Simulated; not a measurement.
# Eu2Ga4, r2SCAN: a self-consistent calculation at fixed positions

Program: an electronic-structure code (development build), plane waves with its own PAW datasets. The cell is a known structure type with other elements put in, at an estimated volume. It was generated, and needn't be a real material.

## Input

Lengths are in Å, energies in eV and positions fractional. Keys for the starting density, mixing and convergence are left out.

```yaml
crystal:
  lattice:
    - [0.0, 4.29884112, 0.0]
    - [4.29884112, 0.0, 0.0]
    - [2.14942006, 2.14942006, -7.44205716]
  atoms:
    - { symbol: Eu, position: [0.0, 0.0, 0.0], spin: 7.0 }
    - { symbol: Eu, position: [0.75, 0.25, 0.5], spin: 7.0 }
    - { symbol: Ga, position: [0.413, 0.413, 0.174] }
    - { symbol: Ga, position: [0.163, 0.663, 0.674] }
    - { symbol: Ga, position: [0.337, 0.837, 0.326] }
    - { symbol: Ga, position: [0.587, 0.587, 0.826] }
kpoints:
  mp_grid: { grid: [4, 4, 3], shift: [0.0, 0.0, 0.5] }
magnetization:
  spin_polarized: true
scf:
  occupations: { method: fermi_dirac }
hamiltonian:
  pseudopotentials: { kind: paw }
  xc: r2scan
basis:
  ecutwfc: 500
```

## Result

- Free energy: -32725.1785 eV per cell, -5454.1964 eV per atom (its zero depends on the PAW datasets)
- Energy extrapolated to zero smearing: -32725.0633 eV per cell
- Valence electrons: 86
- k-points at the start of the run: 17
- Spin: collinear
- Total spin moment of the cell: about 14.5 μB

Electrons near each atom are the smooth valence density's integral over a sphere (radii in Å: Eu 1.40, Ga 1.40). The spheres may overlap, only waves up to 11 Å⁻¹ are summed, and the values aren't ionic charges. The spin moments are the program's own, from other spheres that don't overlap.

| Atom | Electrons | Spin moment, μB |
|---|---|---|
| Eu 1 | 14.78 | 6.81 |
| Eu 2 | 14.78 | 6.81 |
| Ga 3 | 12.22 | 0.01 |
| Ga 4 | 12.22 | 0.01 |
| Ga 5 | 12.22 | 0.01 |
| Ga 6 | 12.22 | 0.01 |

Long-wave Fourier components of the smooth valence density, as its integral over the cell times exp(-iG·r), in electrons:

| h k l | d, Å | Re | Im |
|---|---|---|---|
| 0 1 0 | 4.130 | -5.85 | 5.85 |
| 0 1 1 | 4.130 | -5.86 | -5.86 |
| 1 0 0 | 4.130 | -5.85 | -5.85 |
| 1 0 1 | 4.130 | -5.86 | 5.86 |
| 0 0 2 | 3.721 | -0.68 | 0.00 |
| 0 1 -1 | 3.249 | 11.6 | 11.6 |
| 1 0 2 | 3.249 | 11.6 | 11.6 |
| 0 1 2 | 3.249 | 11.6 | -11.6 |
| 1 0 -1 | 3.249 | 11.6 | -11.6 |
| 1 -1 1 | 2.814 | 34.4 | 0.00 |
| 1 1 0 | 2.814 | 34.4 | 0.00 |
| 1 1 2 | 2.814 | 34.4 | 0.00 |
| 1 -1 -1 | 2.814 | 34.4 | 0.00 |
| 0 1 3 | 2.447 | 22.6 | 22.6 |

This state isn't known to be the ground state.
